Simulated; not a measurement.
# Te4In4Cl4, r2SCAN: a self-consistent calculation at fixed positions

Program: an electronic-structure code (development build), plane waves with its own PAW datasets. The cell is a known structure type with other elements put in, at an estimated volume. It was generated, and needn't be a real material.

## Input

Lengths are in Å, energies in eV and positions fractional. Keys for the starting density, mixing and convergence are left out.

```yaml
crystal:
  lattice:
    - [7.258022, 0.0, 0.0]
    - [0.0, 7.482181, 0.0]
    - [3.439838, 0.0, 7.300405]
  atoms:
    - { symbol: Te, position: [0.7758, 0.1308, 0.4414] }
    - { symbol: Te, position: [0.7242, 0.6308, 0.0586] }
    - { symbol: Te, position: [0.2242, 0.8692, 0.5586] }
    - { symbol: Te, position: [0.2758, 0.3692, 0.9414] }
    - { symbol: In, position: [0.8575, 0.3006, 0.1181] }
    - { symbol: In, position: [0.6425, 0.8006, 0.3819] }
    - { symbol: In, position: [0.1425, 0.6994, 0.8819] }
    - { symbol: In, position: [0.3575, 0.1994, 0.6181] }
    - { symbol: Cl, position: [0.767, 0.1026, 0.9163] }
    - { symbol: Cl, position: [0.733, 0.6026, 0.5837] }
    - { symbol: Cl, position: [0.233, 0.8974, 0.0837] }
    - { symbol: Cl, position: [0.267, 0.3974, 0.4163] }
kpoints:
  mp_grid: { grid: [3, 3, 3], shift: [0.0, 0.5, 0.5] }
magnetization:
  spin_polarized: false
scf:
  occupations: { method: fermi_dirac }
  lower_state_search: "off"
hamiltonian:
  pseudopotentials: { kind: paw }
  xc: r2scan
basis:
  ecutwfc: 500
```

## Result

- Free energy: -54770.8324 eV per cell, -4564.2360 eV per atom (its zero depends on the PAW datasets)
- Energy extrapolated to zero smearing: -54770.8324 eV per cell
- Valence electrons: 144
- k-points at the start of the run: 10
- Spin: not polarised

Electrons near each atom are the smooth valence density's integral over a sphere (radii in Å: Te 1.40, In 1.40, Cl 1.28). The spheres may overlap, only waves up to 11 Å⁻¹ are summed, and the values aren't ionic charges.

| Atom | Electrons |
|---|---|
| Te 1 | 14.15 |
| Te 2 | 14.15 |
| Te 3 | 14.15 |
| Te 4 | 14.15 |
| In 5 | 11.44 |
| In 6 | 11.44 |
| In 7 | 11.44 |
| In 8 | 11.44 |
| Cl 9 | 6.19 |
| Cl 10 | 6.19 |
| Cl 11 | 6.19 |
| Cl 12 | 6.19 |

Long-wave Fourier components of the smooth valence density, as its integral over the cell times exp(-iG·r), in electrons:

| h k l | d, Å | Re | Im |
|---|---|---|---|
| 1 0 1 | 6.431 | 45.5 | 0.00 |
| 0 1 1 | 5.225 | -27.2 | 0.00 |
| 0 1 -1 | 5.225 | -27.2 | 0.00 |
| 1 1 0 | 4.935 | -0.51 | 0.00 |
| 1 -1 0 | 4.935 | -0.51 | 0.00 |
| 1 1 1 | 4.877 | -18.6 | 0.00 |
| 1 -1 1 | 4.877 | 18.6 | 0.00 |
| 1 0 -1 | 4.091 | -14.6 | 0.00 |
| 0 2 0 | 3.741 | -26.6 | 0.00 |
| 0 0 2 | 3.650 | 44.3 | 0.00 |
| 1 1 -1 | 3.590 | 13.7 | 0.00 |
| 1 -1 -1 | 3.590 | -13.7 | 0.00 |
| 1 1 2 | 3.524 | -36.0 | 0.00 |
| 1 -1 2 | 3.524 | -36.0 | 0.00 |

This state isn't known to be the ground state.
